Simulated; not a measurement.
# Ag2O2Fe, PBE0: a self-consistent calculation at fixed positions

Program: an electronic-structure code (development build), plane waves with its own PAW datasets. The cell is a known structure type with other elements put in, at an estimated volume. It was generated, and needn't be a real material.

## Input

Lengths are in Å, energies in eV and positions fractional. Keys for the starting density, mixing and convergence are left out.

```yaml
crystal:
  lattice:
    - [2.93626766, 0.0, 0.0]
    - [-1.46813333, 2.5428852, 0.0]
    - [-1.46813333, 0.84762806, 8.08953846]
  atoms:
    - { symbol: Ag, position: [0.2137, 0.7863, 0.6411], spin: 0.0 }
    - { symbol: Ag, position: [0.7863, 0.2137, 0.3589], spin: 0.0 }
    - { symbol: O, position: [0.3762, 0.6238, 0.1286], spin: 0.0 }
    - { symbol: O, position: [0.6238, 0.3762, 0.8714], spin: 0.0 }
    - { symbol: Fe, position: [0.0, 0.0, 0.0], spin: 4.0 }
kpoints:
  mp_grid: { grid: [7, 7, 3], shift: [0, 0, 0] }
magnetization:
  spin_polarized: true
scf:
  occupations: { method: fermi_dirac, width: 0.0116 }
hamiltonian:
  pseudopotentials: { kind: paw }
  xc: pbe0
basis:
  ecutwfc: 420
```

## Result

- Free energy: -20799.2403 eV per cell, -4159.8481 eV per atom (its zero depends on the PAW datasets)
- Energy extrapolated to zero smearing: -20799.2402 eV per cell
- Valence electrons: 66
- k-points at the start of the run: 44
- Spin: collinear
- Total spin moment of the cell: about 4.8 μB

Electrons near each atom are the smooth valence density's integral over a sphere (radii in Å: Ag 1.40, O 0.95, Fe 1.40). The spheres may overlap, only waves up to 11 Å⁻¹ are summed, and the values aren't ionic charges. The spin moments are the program's own, from other spheres that don't overlap.

| Atom | Electrons | Spin moment, μB |
|---|---|---|
| Ag 1 | 18.04 | -0.02 |
| Ag 2 | 18.04 | -0.02 |
| O 3 | 5.77 | 0.28 |
| O 4 | 5.77 | 0.28 |
| Fe 5 | 16.08 | 3.99 |

Long-wave Fourier components of the smooth valence density, as its integral over the cell times exp(-iG·r), in electrons:

| h k l | d, Å | Re | Im |
|---|---|---|---|
| 0 0 1 | 8.089 | 0.46 | 0.00 |
| 0 0 2 | 4.045 | 6.45 | 0.00 |
| 0 0 3 | 2.696 | 24.7 | 0.00 |
| 0 1 0 | 2.529 | 9.37 | 0.00 |
| 1 0 0 | 2.529 | 9.37 | 0.00 |
| 1 -1 -1 | 2.529 | 9.37 | 0.00 |
| 0 1 1 | 2.489 | -9.40 | 0.00 |
| 1 0 -1 | 2.489 | -9.40 | 0.00 |
| 1 -1 0 | 2.489 | -9.40 | 0.00 |
| 0 1 -1 | 2.345 | 14.6 | 0.00 |
| 1 0 1 | 2.345 | 14.6 | 0.00 |
| 1 -1 -2 | 2.345 | 14.6 | 0.00 |
| 0 1 2 | 2.252 | 32.2 | 0.00 |
| 1 0 -2 | 2.252 | 32.2 | 0.00 |

This state isn't known to be the ground state. A hybrid can settle in a wrong state on a partly filled d or f shell, so these values are doubtful.
